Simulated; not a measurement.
# TbSc3B2, PBE: a self-consistent calculation at fixed positions

Program: an electronic-structure code (development build), plane waves with its own PAW datasets. The cell is a known structure type with other elements put in, then strained and with its atoms displaced. It was generated, and needn't be a real material.

## Input

Lengths are in Å, energies in eV and positions fractional. Keys for the starting density, mixing and convergence are left out.

```yaml
crystal:
  lattice:
    - [5.76038, 0.001026, -0.003682]
    - [-2.879301, 4.988222, 0.00597]
    - [-0.002017, 0.002611, 3.165406]
  atoms:
    - { symbol: Tb, position: [0.011148, 0.001894, 0.999695] }
    - { symbol: Sc, position: [0.505229, 0.9962, 0.488623] }
    - { symbol: Sc, position: [0.493991, 0.499113, 0.50146] }
    - { symbol: Sc, position: [0.999435, 0.513443, 0.506029] }
    - { symbol: B, position: [0.334711, 0.667479, 0.01446] }
    - { symbol: B, position: [0.666819, 0.328387, 0.997234] }
kpoints:
  mp_grid: { grid: [4, 4, 6], shift: [0.0, 0.0, 0.0] }
magnetization:
  spin_polarized: false
scf:
  occupations: { method: fermi_dirac }
  lower_state_search: "off"
hamiltonian:
  pseudopotentials: { kind: paw }
  xc: pbe
basis:
  ecutwfc: 420
```

## Result

- Free energy: -16657.0829 eV per cell, -2776.1805 eV per atom (its zero depends on the PAW datasets)
- Energy extrapolated to zero smearing: -16656.6857 eV per cell
- Valence electrons: 58
- k-points at the start of the run: 52
- Spin: not polarised

Electrons near each atom are the smooth valence density's integral over a sphere (radii in Å: Tb 1.40, Sc 1.40, B 1.15). The spheres may overlap, only waves up to 11 Å⁻¹ are summed, and the values aren't ionic charges.

| Atom | Electrons |
|---|---|
| Tb 1 | 17.02 |
| Sc 2 | 10.11 |
| Sc 3 | 10.08 |
| Sc 4 | 10.08 |
| B 5 | 2.99 |
| B 6 | 2.93 |

Long-wave Fourier components of the smooth valence density, as its integral over the cell times exp(-iG·r), in electrons:

| h k l | d, Å | Re | Im |
|---|---|---|---|
| 1 0 0 | 4.989 | 4.22 | -1.09 |
| 0 1 0 | 4.989 | 4.37 | 0.70 |
| 1 -1 0 | 4.988 | 4.22 | -0.85 |
| 0 0 1 | 3.165 | -4.63 | -0.27 |
| 1 1 0 | 2.881 | 8.04 | -0.09 |
| 2 -1 0 | 2.880 | 7.99 | -3.05 |
| 1 -2 0 | 2.880 | 7.98 | 0.75 |
| 1 -1 -1 | 2.675 | 14.9 | -0.90 |
| 0 1 1 | 2.675 | 15.3 | -1.34 |
| 1 0 -1 | 2.673 | 15.2 | -1.37 |
| 1 0 1 | 2.672 | 15.0 | -0.08 |
| 0 1 -1 | 2.671 | 15.1 | -0.12 |
| 1 -1 1 | 2.670 | 15.2 | -0.27 |
| 2 0 0 | 2.495 | 24.8 | -1.27 |

This state isn't known to be the ground state.
